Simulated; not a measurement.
# NaHF2, a composed functional: a self-consistent calculation at fixed positions

Program: an electronic-structure code (development build), plane waves with its own PAW datasets. The cell is strained, with displaced atoms. It was generated, and needn't be a real material.

## Input

Lengths are in Å, energies in eV and positions fractional. Keys for the starting density, mixing and convergence are left out.

```yaml
crystal:
  lattice:
    - [1.183567, -3.412706, 0.00823]
    - [-0.019501, 1.933075, -2.929769]
    - [3.824068, 3.396671, 0.015339]
  atoms:
    - { symbol: Na, position: [0.997079, 0.996011, 0.998073] }
    - { symbol: H, position: [0.521074, 0.499594, 0.502282] }
    - { symbol: F, position: [0.422927, 0.594986, 0.228251] }
    - { symbol: F, position: [0.58045, 0.396495, 0.773601] }
kpoints:
  mp_grid: { grid: [6, 6, 4], shift: [0.0, 0.0, 0.5] }
magnetization:
  spin_polarized: false
scf:
  occupations: { method: fermi_dirac, width: 0.0983 }
  lower_state_search: "off"
hamiltonian:
  pseudopotentials: { kind: paw }
  xc: { exchange: r2scan, correlation: pbesol }
basis:
  ecutwfc: 500
```

## Result

- Free energy: -3132.3886 eV per cell, -783.0971 eV per atom (its zero depends on the PAW datasets)
- Energy extrapolated to zero smearing: -3132.3886 eV per cell
- Valence electrons: 24
- k-points at the start of the run: 72
- Spin: not polarised

Electrons near each atom are the smooth valence density's integral over a sphere (radii in Å: Na 1.40, H 0.66, F 0.96). The spheres may overlap, only waves up to 11 Å⁻¹ are summed, and the values aren't ionic charges.

| Atom | Electrons |
|---|---|
| Na 1 | 8.40 |
| H 2 | 0.63 |
| F 3 | 6.76 |
| F 4 | 6.77 |

Long-wave Fourier components of the smooth valence density, as its integral over the cell times exp(-iG·r), in electrons:

| h k l | d, Å | Re | Im |
|---|---|---|---|
| 0 0 1 | 4.629 | 8.86 | 0.09 |
| 1 -1 -1 | 3.045 | -2.99 | 0.22 |
| 1 0 0 | 2.983 | -3.50 | 0.28 |
| 0 1 0 | 2.928 | -2.70 | -0.07 |
| 1 0 -1 | 2.844 | 10.7 | -0.02 |
| 1 -1 0 | 2.813 | 11.6 | -0.27 |
| 0 1 1 | 2.736 | 11.7 | 0.34 |
| 1 -1 -2 | 2.340 | -0.01 | -0.05 |
| 0 0 2 | 2.314 | -2.74 | 0.24 |
| 0 1 -1 | 2.276 | -0.14 | -0.12 |
| 1 0 1 | 2.268 | 0.75 | 0.23 |
| 1 0 -2 | 2.093 | 13.5 | 0.00 |
| 1 -1 1 | 2.049 | 13.0 | -0.27 |
| 0 1 2 | 2.025 | 12.8 | 0.39 |

This state isn't known to be the ground state.
